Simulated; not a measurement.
# V2Mg2O8Li2, r2SCAN: a self-consistent calculation at fixed positions

Program: an electronic-structure code (development build), plane waves with its own PAW datasets. The cell matches entry 4030193 of the Crystallography Open Database, at 1.048 times its volume per atom.

## Input

Lengths are in Å, energies in eV and positions fractional. Keys for the starting density, mixing and convergence are left out.

```yaml
crystal:
  lattice:
    - [2.858393, 4.37385, 0.0]
    - [2.858393, -4.37385, 0.0]
    - [0.0, 0.0, -6.336174]
  atoms:
    - { symbol: V, position: [0.851, 0.149, 0.75] }
    - { symbol: V, position: [0.149, 0.851, 0.25] }
    - { symbol: Mg, position: [0.5, 0.5, 0.0] }
    - { symbol: Mg, position: [0.5, 0.5, 0.5] }
    - { symbol: O, position: [0.7335, 0.7717, 0.75] }
    - { symbol: O, position: [0.2665, 0.2283, 0.25] }
    - { symbol: O, position: [0.7717, 0.7335, 0.25] }
    - { symbol: O, position: [0.2283, 0.2665, 0.75] }
    - { symbol: O, position: [0.2584, 0.7416, 0.4686] }
    - { symbol: O, position: [0.7416, 0.2584, 0.9686] }
    - { symbol: O, position: [0.7416, 0.2584, 0.5314] }
    - { symbol: O, position: [0.2584, 0.7416, 0.0314] }
    - { symbol: Li, position: [0.1641, 0.8359, 0.75] }
    - { symbol: Li, position: [0.8359, 0.1641, 0.25] }
kpoints:
  mp_grid: { grid: [4, 4, 3], shift: [0.0, 0.0, 0.5] }
magnetization:
  spin_polarized: false
scf:
  occupations: { method: methfessel_paxton, width: 0.1788 }
  lower_state_search: "off"
hamiltonian:
  pseudopotentials: { kind: paw }
  xc: r2scan
basis:
  ecutwfc: 500
```

## Result

- Free energy: -14663.0445 eV per cell, -1047.3603 eV per atom (its zero depends on the PAW datasets)
- Energy extrapolated to zero smearing: -14663.0445 eV per cell
- Valence electrons: 100
- k-points at the start of the run: 14
- Spin: not polarised

Electrons near each atom are the smooth valence density's integral over a sphere (radii in Å: V 1.40, Mg 1.40, O 0.95, Li 1.40). The spheres may overlap, only waves up to 11 Å⁻¹ are summed, and the values aren't ionic charges.

| Atom | Electrons |
|---|---|
| V 1 | 14.39 |
| V 2 | 14.39 |
| Mg 3 | 9.31 |
| Mg 4 | 9.31 |
| O 5 | 5.73 |
| O 6 | 5.73 |
| O 7 | 5.73 |
| O 8 | 5.73 |
| O 9 | 5.77 |
| O 10 | 5.77 |
| O 11 | 5.77 |
| O 12 | 5.77 |
| Li 13 | 3.24 |
| Li 14 | 3.24 |

Long-wave Fourier components of the smooth valence density, as its integral over the cell times exp(-iG·r), in electrons:

| h k l | d, Å | Re | Im |
|---|---|---|---|
| 0 1 0 | 4.785 | -2.78 | 0.00 |
| 1 0 0 | 4.785 | -2.78 | 0.00 |
| 1 -1 0 | 4.374 | 7.79 | 0.00 |
| 0 1 1 | 3.819 | 15.6 | 0.00 |
| 0 1 -1 | 3.819 | -15.6 | 0.00 |
| 1 0 1 | 3.819 | -15.6 | 0.00 |
| 1 0 -1 | 3.819 | 15.6 | 0.00 |
| 1 -1 1 | 3.599 | -18.1 | 0.00 |
| 1 -1 -1 | 3.599 | 18.1 | 0.00 |
| 0 0 2 | 3.168 | -7.60 | 0.00 |
| 1 1 0 | 2.858 | 33.0 | 0.00 |
| 0 1 2 | 2.642 | -25.1 | 0.00 |
| 0 1 -2 | 2.642 | -25.1 | 0.00 |
| 1 0 2 | 2.642 | -25.1 | 0.00 |

This state isn't known to be the ground state.
